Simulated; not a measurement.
# Sc3SnB, PBE: a self-consistent calculation at fixed positions

Program: an electronic-structure code (development build), plane waves with its own PAW datasets. The cell is disordered. It was generated, and needn't be a real material.

## Input

Lengths are in Å, energies in eV and positions fractional. Keys for the starting density, mixing and convergence are left out.

```yaml
crystal:
  lattice:
    - [3.985796, -0.771948, -0.121633]
    - [0.794167, 4.676983, -0.034214]
    - [-0.094609, 0.074589, 5.487604]
  atoms:
    - { symbol: Sc, position: [0.172635, 0.538392, 0.283276] }
    - { symbol: Sc, position: [0.221408, 0.037546, 0.62349] }
    - { symbol: Sc, position: [0.744669, 0.963704, 0.024494] }
    - { symbol: Sn, position: [0.788322, 0.468968, 0.750859] }
    - { symbol: B, position: [0.66926, 0.255835, 0.384037] }
kpoints:
  mp_grid: { grid: [5, 4, 4], shift: [0.0, 0.0, 0.5] }
magnetization:
  spin_polarized: false
scf:
  occupations: { method: fermi_dirac }
  lower_state_search: "off"
hamiltonian:
  pseudopotentials: { kind: paw }
  xc: pbe
basis:
  ecutwfc: 420
```

## Result

- Free energy: -12586.9942 eV per cell, -2517.3988 eV per atom (its zero depends on the PAW datasets)
- Energy extrapolated to zero smearing: -12586.9035 eV per cell
- Valence electrons: 50
- k-points at the start of the run: 40
- Spin: not polarised

Electrons near each atom are the smooth valence density's integral over a sphere (radii in Å: Sc 1.40, Sn 1.40, B 1.15). The spheres may overlap, only waves up to 11 Å⁻¹ are summed, and the values aren't ionic charges.

| Atom | Electrons |
|---|---|
| Sc 1 | 9.53 |
| Sc 2 | 9.59 |
| Sc 3 | 9.60 |
| Sn 4 | 12.50 |
| B 5 | 2.64 |

Long-wave Fourier components of the smooth valence density, as its integral over the cell times exp(-iG·r), in electrons:

| h k l | d, Å | Re | Im |
|---|---|---|---|
| 0 0 1 | 5.482 | -1.14 | 6.11 |
| 0 1 0 | 4.743 | -2.53 | -2.57 |
| 1 0 0 | 4.056 | 6.26 | 4.86 |
| 0 1 1 | 3.591 | 7.01 | 5.30 |
| 0 1 -1 | 3.583 | -0.24 | 2.35 |
| 1 0 -1 | 3.340 | 6.71 | 11.4 |
| 1 0 1 | 3.186 | -8.71 | 11.8 |
| 1 -1 0 | 3.118 | -5.19 | -3.17 |
| 1 1 0 | 3.048 | -2.74 | -1.64 |
| 1 -1 -1 | 2.757 | -14.4 | 6.11 |
| 0 0 2 | 2.741 | -7.08 | -3.79 |
| 1 1 -1 | 2.705 | -19.6 | 7.64 |
| 1 -1 1 | 2.665 | 15.6 | 11.3 |
| 1 1 1 | 2.625 | 16.0 | 8.06 |

This state isn't known to be the ground state.
